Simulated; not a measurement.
# Tm4Hf2, PBE: a self-consistent calculation at fixed positions

Program: an electronic-structure code (development build), plane waves with its own PAW datasets. The cell is a known structure type with other elements put in, at an estimated volume. It was generated, and needn't be a real material.

## Input

Lengths are in Å, energies in eV and positions fractional. Keys for the starting density, mixing and convergence are left out.

```yaml
crystal:
  lattice:
    - [0.0, 4.24542263, 4.24542263]
    - [4.24542263, 0.0, 4.24542263]
    - [4.24542263, 4.24542263, 0.0]
  atoms:
    - { symbol: Tm, position: [0.625, 0.625, 0.625], spin: 2.0 }
    - { symbol: Tm, position: [0.125, 0.625, 0.625], spin: -2.0 }
    - { symbol: Tm, position: [0.625, 0.625, 0.125], spin: 2.0 }
    - { symbol: Tm, position: [0.625, 0.125, 0.625], spin: -2.0 }
    - { symbol: Hf, position: [0.0, 0.0, 0.0] }
    - { symbol: Hf, position: [0.25, 0.25, 0.25] }
kpoints:
  mp_grid: { grid: [4, 4, 4], shift: [0.0, 0.0, 0.0] }
magnetization:
  spin_polarized: true
scf:
  occupations: { method: fermi_dirac }
hamiltonian:
  pseudopotentials: { kind: paw }
  xc: pbe
basis:
  ecutwfc: 420
```

## Result

- Free energy: -83085.9326 eV per cell, -13847.6554 eV per atom (its zero depends on the PAW datasets)
- Energy extrapolated to zero smearing: -83085.5098 eV per cell
- Valence electrons: 144
- k-points at the start of the run: 18
- Spin: collinear
- Total spin moment of the cell: about 0.0 μB

Electrons near each atom are the smooth valence density's integral over a sphere (radii in Å: Tm 1.40, Hf 1.40). The spheres may overlap, only waves up to 11 Å⁻¹ are summed, and the values aren't ionic charges. The spin moments are the program's own, from other spheres that don't overlap.

| Atom | Electrons | Spin moment, μB |
|---|---|---|
| Tm 1 | 21.09 | 1.26 |
| Tm 2 | 21.09 | -1.26 |
| Tm 3 | 21.09 | 1.26 |
| Tm 4 | 21.09 | -1.26 |
| Hf 5 | 23.66 | 0.00 |
| Hf 6 | 23.66 | 0.00 |

Long-wave Fourier components of the smooth valence density, as its integral over the cell times exp(-iG·r), in electrons:

| h k l | d, Å | Re | Im |
|---|---|---|---|
| 0 0 1 | 4.902 | -5.67 | 5.67 |
| 0 1 0 | 4.902 | -5.66 | 5.66 |
| 1 0 0 | 4.902 | -5.66 | 5.66 |
| 1 1 1 | 4.902 | -5.67 | -5.67 |
| 0 1 -1 | 3.002 | 34.6 | 0.00 |
| 1 0 -1 | 3.002 | 34.6 | 0.00 |
| 1 1 2 | 3.002 | 34.6 | 0.00 |
| 1 2 1 | 3.002 | 34.6 | 0.00 |
| 1 -1 0 | 3.002 | 34.6 | 0.00 |
| 2 1 1 | 3.002 | 34.6 | 0.00 |
| 0 1 2 | 2.560 | 35.4 | 35.4 |
| 0 2 1 | 2.560 | 35.4 | 35.4 |
| 1 0 2 | 2.560 | 35.4 | 35.4 |
| 1 1 -1 | 2.560 | 35.4 | -35.4 |

This state isn't known to be the ground state. An open f shell has many self-consistent states, and a run often ends in a higher one.
